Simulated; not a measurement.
# H2SiF6, r2SCAN: a self-consistent calculation at fixed positions

Program: an electronic-structure code (development build), plane waves with its own PAW datasets. The cell is a known structure type with other elements put in, then strained and with its atoms displaced. It was generated, and needn't be a real material.

## Input

Lengths are in Å, energies in eV and positions fractional. Keys for the starting density, mixing and convergence are left out.

```yaml
crystal:
  lattice:
    - [2.83038, 4.901735, -0.010687]
    - [-2.807977, 4.8888, -0.000988]
    - [-0.008042, -0.005589, 4.68854]
  atoms:
    - { symbol: H, position: [0.344989, 0.329023, 0.277396] }
    - { symbol: H, position: [0.656717, 0.614719, 0.700572] }
    - { symbol: Si, position: [0.985155, 0.0351, 0.017775] }
    - { symbol: F, position: [0.117574, 0.727656, 0.807214] }
    - { symbol: F, position: [0.135573, 0.121905, 0.825489] }
    - { symbol: F, position: [0.753903, 0.130042, 0.760589] }
    - { symbol: F, position: [0.841603, 0.305439, 0.225711] }
    - { symbol: F, position: [0.270548, 0.874525, 0.205185] }
    - { symbol: F, position: [0.862693, 0.86316, 0.161846] }
kpoints:
  mp_grid: { grid: [4, 4, 4], shift: [0.5, 0.0, 0.0] }
magnetization:
  spin_polarized: false
scf:
  occupations: { method: fermi_dirac }
  lower_state_search: "off"
hamiltonian:
  pseudopotentials: { kind: paw }
  xc: r2scan
basis:
  ecutwfc: 500
```

## Result

- Free energy: -5522.0065 eV per cell, -613.5563 eV per atom (its zero depends on the PAW datasets)
- Energy extrapolated to zero smearing: -5521.9099 eV per cell
- Valence electrons: 48
- k-points at the start of the run: 32
- Spin: not polarised

Electrons near each atom are the smooth valence density's integral over a sphere (radii in Å: H 0.66, Si 1.40, F 0.96). The spheres may overlap, only waves up to 11 Å⁻¹ are summed, and the values aren't ionic charges.

| Atom | Electrons |
|---|---|
| H 1 | 0.22 |
| H 2 | 0.21 |
| Si 3 | 9.92 |
| F 4 | 6.66 |
| F 5 | 6.92 |
| F 6 | 6.77 |
| F 7 | 6.80 |
| F 8 | 6.79 |
| F 9 | 6.81 |

Long-wave Fourier components of the smooth valence density, as its integral over the cell times exp(-iG·r), in electrons:

| h k l | d, Å | Re | Im |
|---|---|---|---|
| 1 0 0 | 4.896 | 17.6 | 1.33 |
| 1 1 0 | 4.895 | 16.8 | -1.05 |
| 0 1 0 | 4.876 | 16.1 | 0.00 |
| 0 0 1 | 4.689 | 13.4 | -0.12 |
| 1 0 -1 | 3.393 | 2.38 | -3.29 |
| 1 1 -1 | 3.390 | 10.2 | -0.78 |
| 0 1 1 | 3.383 | 10.2 | 3.75 |
| 1 1 1 | 3.382 | -3.23 | 1.16 |
| 1 0 1 | 3.379 | 11.0 | 0.36 |
| 0 1 -1 | 3.377 | 1.59 | 0.72 |
| 2 1 0 | 2.830 | -5.12 | 2.46 |
| 1 -1 0 | 2.819 | -5.47 | -1.98 |
| 1 2 0 | 2.819 | -6.57 | -1.30 |
| 2 0 0 | 2.448 | -12.1 | 1.13 |

This state isn't known to be the ground state.
